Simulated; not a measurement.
# Se4In2Zn, PBE: a self-consistent calculation at fixed positions

Program: an electronic-structure code (development build), plane waves with its own PAW datasets. The cell is strained, with displaced atoms. It was generated, and needn't be a real material.

## Input

Lengths are in Å, energies in eV and positions fractional. Keys for the starting density, mixing and convergence are left out.

```yaml
crystal:
  lattice:
    - [-0.025845, 5.67657, -0.042388]
    - [5.756375, -0.025845, -0.005736]
    - [2.871, 2.867743, -5.703899]
  atoms:
    - { symbol: Se, position: [0.331837, 0.419661, 0.718078] }
    - { symbol: Se, position: [0.614507, 0.08348, 0.252433] }
    - { symbol: Se, position: [0.906105, 0.893414, 0.759344] }
    - { symbol: Se, position: [0.102829, 0.650349, 0.267897] }
    - { symbol: In, position: [0.77939, 0.27251, 0.473277] }
    - { symbol: Zn, position: [0.02085, 0.014841, 0.986682] }
    - { symbol: In, position: [0.481816, 0.499852, 0.006199] }
kpoints:
  mp_grid: { grid: [4, 4, 3], shift: [0.5, 0.0, 0.0] }
magnetization:
  spin_polarized: false
scf:
  occupations: { method: fermi_dirac }
  lower_state_search: "off"
hamiltonian:
  pseudopotentials: { kind: paw }
  xc: pbe
basis:
  ecutwfc: 420
```

## Result

- Free energy: -36394.3471 eV per cell, -5199.1924 eV per atom (its zero depends on the PAW datasets)
- Energy extrapolated to zero smearing: -36394.3470 eV per cell
- Valence electrons: 102
- k-points at the start of the run: 24
- Spin: not polarised

Electrons near each atom are the smooth valence density's integral over a sphere (radii in Å: Se 1.40, In 1.40, Zn 1.40). The spheres may overlap, only waves up to 11 Å⁻¹ are summed, and the values aren't ionic charges.

| Atom | Electrons |
|---|---|
| Se 1 | 14.99 |
| Se 2 | 15.02 |
| Se 3 | 15.11 |
| Se 4 | 15.21 |
| In 5 | 11.58 |
| Zn 6 | 11.54 |
| In 7 | 11.44 |

Long-wave Fourier components of the smooth valence density, as the integral over the cell of the density times exp(-iG·r), in electrons:

| h k l | d, Å | Re | Im |
|---|---|---|---|
| 0 0 1 | 5.679 | 6.90 | -1.49 |
| 0 1 1 | 5.139 | 5.67 | 6.36 |
| 0 1 0 | 5.130 | 1.10 | -5.05 |
| 1 0 1 | 5.108 | 5.76 | -3.68 |
| 1 0 0 | 5.047 | 7.17 | 4.06 |
| 1 -1 0 | 4.060 | 8.32 | 5.46 |
| 1 1 1 | 4.023 | 9.85 | 5.23 |
| 1 -1 1 | 3.317 | 19.1 | 44.9 |
| 1 1 2 | 3.302 | 25.3 | -43.7 |
| 1 -1 -1 | 3.289 | 31.0 | -45.8 |
| 1 1 0 | 3.264 | 24.4 | 41.2 |
| 1 0 2 | 3.172 | -8.13 | 14.7 |
| 0 1 2 | 3.166 | -5.42 | -7.87 |
| 0 1 -1 | 3.160 | 4.32 | 10.0 |

This state isn't known to be the ground state.
